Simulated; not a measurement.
# Sc2Al2O2C, r2SCAN: a self-consistent calculation at fixed positions

Program: an electronic-structure code (development build), plane waves with its own PAW datasets. The cell is a crystal's, with a point defect. It was generated, and needn't be a real material.

## Input

Lengths are in Å, energies in eV and positions fractional. Keys for the starting density, mixing and convergence are left out.

```yaml
crystal:
  lattice:
    - [1.600433, 2.841154, 0.024461]
    - [-1.728036, 2.914826, 0.011363]
    - [0.082869, -1.854968, 10.225015]
  atoms:
    - { symbol: Sc, position: [0.994965, 0.012745, 0.002637] }
    - { symbol: Sc, position: [0.518963, 0.556847, 0.498481] }
    - { symbol: Al, position: [0.725506, 0.70335, 0.202864] }
    - { symbol: Al, position: [0.29574, 0.269407, 0.797482] }
    - { symbol: O, position: [0.226225, 0.1389, 0.601231] }
    - { symbol: O, position: [0.760475, 0.834214, 0.417048] }
    - { symbol: C, position: [0.628372, 0.648073, 0.851654] }
kpoints:
  mp_grid: { grid: [6, 6, 2], shift: [0.5, 0.5, 0.5] }
magnetization:
  spin_polarized: false
scf:
  occupations: { method: cold, width: 0.0318 }
  lower_state_search: "off"
hamiltonian:
  pseudopotentials: { kind: paw }
  xc: r2scan
basis:
  ecutwfc: 500
```

## Result

- Free energy: -6757.4555 eV per cell, -965.3508 eV per atom (its zero depends on the PAW datasets)
- Energy extrapolated to zero smearing: -6757.4555 eV per cell
- Valence electrons: 44
- k-points at the start of the run: 36
- Spin: not polarised

Electrons near each atom are the smooth valence density's integral over a sphere (radii in Å: Sc 1.40, Al 1.40, O 0.95, C 1.06). The spheres may overlap, only waves up to 11 Å⁻¹ are summed, and the values aren't ionic charges.

| Atom | Electrons |
|---|---|
| Sc 1 | 9.71 |
| Sc 2 | 10.27 |
| Al 3 | 1.94 |
| Al 4 | 2.86 |
| O 5 | 5.77 |
| O 6 | 5.79 |
| C 7 | 3.93 |

Long-wave Fourier components of the smooth valence density, as its integral over the cell times exp(-iG·r), in electrons:

| h k l | d, Å | Re | Im |
|---|---|---|---|
| 0 0 1 | 10.236 | -5.93 | 3.40 |
| 0 0 2 | 5.118 | 18.1 | 2.54 |
| 0 0 3 | 3.412 | -2.56 | 0.12 |
| 0 1 0 | 2.923 | 3.97 | 4.03 |
| 0 1 -1 | 2.884 | 3.55 | -1.42 |
| 1 1 -1 | 2.860 | 1.04 | 2.01 |
| 1 1 0 | 2.833 | 3.80 | -6.31 |
| 1 0 0 | 2.817 | -0.75 | 2.60 |
| 1 0 -1 | 2.772 | 6.08 | 1.35 |
| 0 1 1 | 2.742 | 9.08 | -2.50 |
| 1 1 -2 | 2.682 | 11.7 | -1.16 |
| 1 0 1 | 2.663 | 13.3 | -0.90 |
| 0 1 -2 | 2.650 | 10.2 | 4.25 |
| 1 1 1 | 2.617 | 9.91 | 1.11 |

This state isn't known to be the ground state.
